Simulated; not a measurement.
# K2Cl, PBE: a self-consistent calculation at fixed positions

Program: an electronic-structure code (development build), plane waves with its own PAW datasets. The cell is a crystal's, with a point defect. It was generated, and needn't be a real material.

## Input

Lengths are in Å, energies in eV and positions fractional. Keys for the starting density, mixing and convergence are left out.

```yaml
crystal:
  lattice:
    - [-3.149627, 0.020077, 3.136451]
    - [3.169968, 0.004299, 3.156791]
    - [-0.015779, 6.249846, 0.024376]
  atoms:
    - { symbol: K, position: [0.057746, 0.075459, 0.988658] }
    - { symbol: K, position: [0.506261, 0.491281, 0.494735] }
    - { symbol: Cl, position: [0.526831, 0.487291, 0.01603] }
kpoints:
  mp_grid: { grid: [4, 4, 3], shift: [0.0, 0.0, 0.0] }
magnetization:
  spin_polarized: false
scf:
  occupations: { method: gaussian, width: 0.0519 }
  lower_state_search: "off"
hamiltonian:
  pseudopotentials: { kind: paw }
  xc: pbe
basis:
  ecutwfc: 420
```

## Result

- Free energy: -4158.5650 eV per cell, -1386.1883 eV per atom (its zero depends on the PAW datasets)
- Energy extrapolated to zero smearing: -4158.5628 eV per cell
- Valence electrons: 25
- k-points at the start of the run: 26
- Spin: not polarised

Electrons near each atom are the smooth valence density's integral over a sphere (radii in Å: K 1.40, Cl 1.28). The spheres may overlap, only waves up to 11 Å⁻¹ are summed, and the values aren't ionic charges.

| Atom | Electrons |
|---|---|
| K 1 | 7.85 |
| K 2 | 7.83 |
| Cl 3 | 6.24 |

Long-wave Fourier components of the smooth valence density, as its integral over the cell times exp(-iG·r), in electrons:

| h k l | d, Å | Re | Im |
|---|---|---|---|
| 0 0 1 | 6.250 | 6.01 | -0.33 |
| 0 1 0 | 4.474 | -5.93 | -3.80 |
| 1 0 0 | 4.445 | -5.56 | -1.19 |
| 0 1 1 | 3.641 | 6.67 | -1.70 |
| 1 0 1 | 3.638 | 7.07 | -0.52 |
| 0 1 -1 | 3.634 | 6.38 | -3.74 |
| 1 0 -1 | 3.607 | 6.59 | -2.58 |
| 1 -1 0 | 3.160 | 14.2 | -0.86 |
| 1 1 0 | 3.147 | 12.6 | -4.14 |
| 0 0 2 | 3.125 | 14.2 | 0.32 |
| 1 -1 1 | 2.826 | 2.96 | 0.05 |
| 1 1 1 | 2.819 | 1.84 | -4.11 |
| 1 -1 -1 | 2.814 | 3.21 | 0.31 |
| 1 1 -1 | 2.802 | 1.36 | -3.59 |

This state isn't known to be the ground state.
